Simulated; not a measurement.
# Mg2S2O6, r2SCAN: a self-consistent calculation at fixed positions

Program: an electronic-structure code (development build), plane waves with its own PAW datasets. The cell is a crystal's, with a point defect. It was generated, and needn't be a real material.

## Input

Lengths are in Å, energies in eV and positions fractional. Keys for the starting density, mixing and convergence are left out.

```yaml
crystal:
  lattice:
    - [5.386032, -0.005433, -0.096069]
    - [-2.697721, 4.53068, 0.034489]
    - [-2.782638, 1.497701, 4.81993]
  atoms:
    - { symbol: Mg, position: [0.372112, 0.646622, 0.068658] }
    - { symbol: Mg, position: [0.642073, 0.370376, 0.913975] }
    - { symbol: S, position: [0.137329, 0.858596, 0.428081] }
    - { symbol: O, position: [0.870372, 0.17308, 0.540915] }
    - { symbol: O, position: [0.557905, 0.749014, 0.729672] }
    - { symbol: S, position: [0.179454, 0.011181, 0.733326] }
    - { symbol: O, position: [0.92209, 0.42471, 0.716642] }
    - { symbol: O, position: [0.423797, 0.272315, 0.211305] }
    - { symbol: O, position: [0.806197, 0.971901, 0.258694] }
    - { symbol: O, position: [0.058161, 0.570613, 0.266293] }
kpoints:
  mp_grid: { grid: [4, 4, 4], shift: [0.5, 0.0, 0.0] }
magnetization:
  spin_polarized: true
scf:
  occupations: { method: gaussian, width: 0.059 }
hamiltonian:
  pseudopotentials: { kind: paw }
  xc: r2scan
total_charge: 1
basis:
  ecutwfc: 500
```

## Result

- Free energy: -9069.0288 eV per cell, -906.9029 eV per atom (its zero depends on the PAW datasets)
- Energy extrapolated to zero smearing: -9069.0288 eV per cell
- Valence electrons: 67
- k-points at the start of the run: 32
- Spin: collinear
- Total spin moment of the cell: about 1.0 μB

Electrons near each atom are the smooth valence density's integral over a sphere (radii in Å: Mg 1.40, S 1.32, O 0.95). The spheres may overlap, only waves up to 11 Å⁻¹ are summed, and the values aren't ionic charges. The spin moments are the program's own, from other spheres that don't overlap.

| Atom | Electrons | Spin moment, μB |
|---|---|---|
| Mg 1 | 9.52 | 0.00 |
| Mg 2 | 9.34 | 0.00 |
| S 3 | 5.38 | -0.01 |
| O 4 | 5.23 | 0.65 |
| O 5 | 5.43 | 0.52 |
| S 6 | 5.49 | -0.06 |
| O 7 | 5.36 | -0.32 |
| O 8 | 5.50 | -0.04 |
| O 9 | 5.56 | 0.09 |
| O 10 | 5.47 | 0.17 |

Long-wave Fourier components of the smooth valence density, as its integral over the cell times exp(-iG·r), in electrons:

| h k l | d, Å | Re | Im |
|---|---|---|---|
| 0 0 1 | 4.774 | 4.40 | -0.83 |
| 1 -1 -1 | 4.444 | -1.36 | -0.49 |
| 1 0 0 | 4.356 | -1.71 | 2.71 |
| 0 1 0 | 4.325 | -6.97 | -0.51 |
| 1 0 -1 | 3.946 | -8.64 | -0.82 |
| 1 -1 0 | 3.840 | -5.32 | 2.71 |
| 0 1 1 | 3.817 | -8.94 | -0.76 |
| 1 -1 -2 | 2.872 | -14.6 | 1.68 |
| 0 1 -1 | 2.817 | -12.8 | 3.33 |
| 1 0 1 | 2.785 | -20.3 | -3.61 |
| 2 -1 -1 | 2.692 | 7.22 | -3.11 |
| 1 -2 -1 | 2.635 | 5.10 | 2.40 |
| 1 1 0 | 2.630 | 12.3 | -0.31 |
| 1 0 -2 | 2.473 | 2.01 | -2.38 |

This state isn't known to be the ground state.
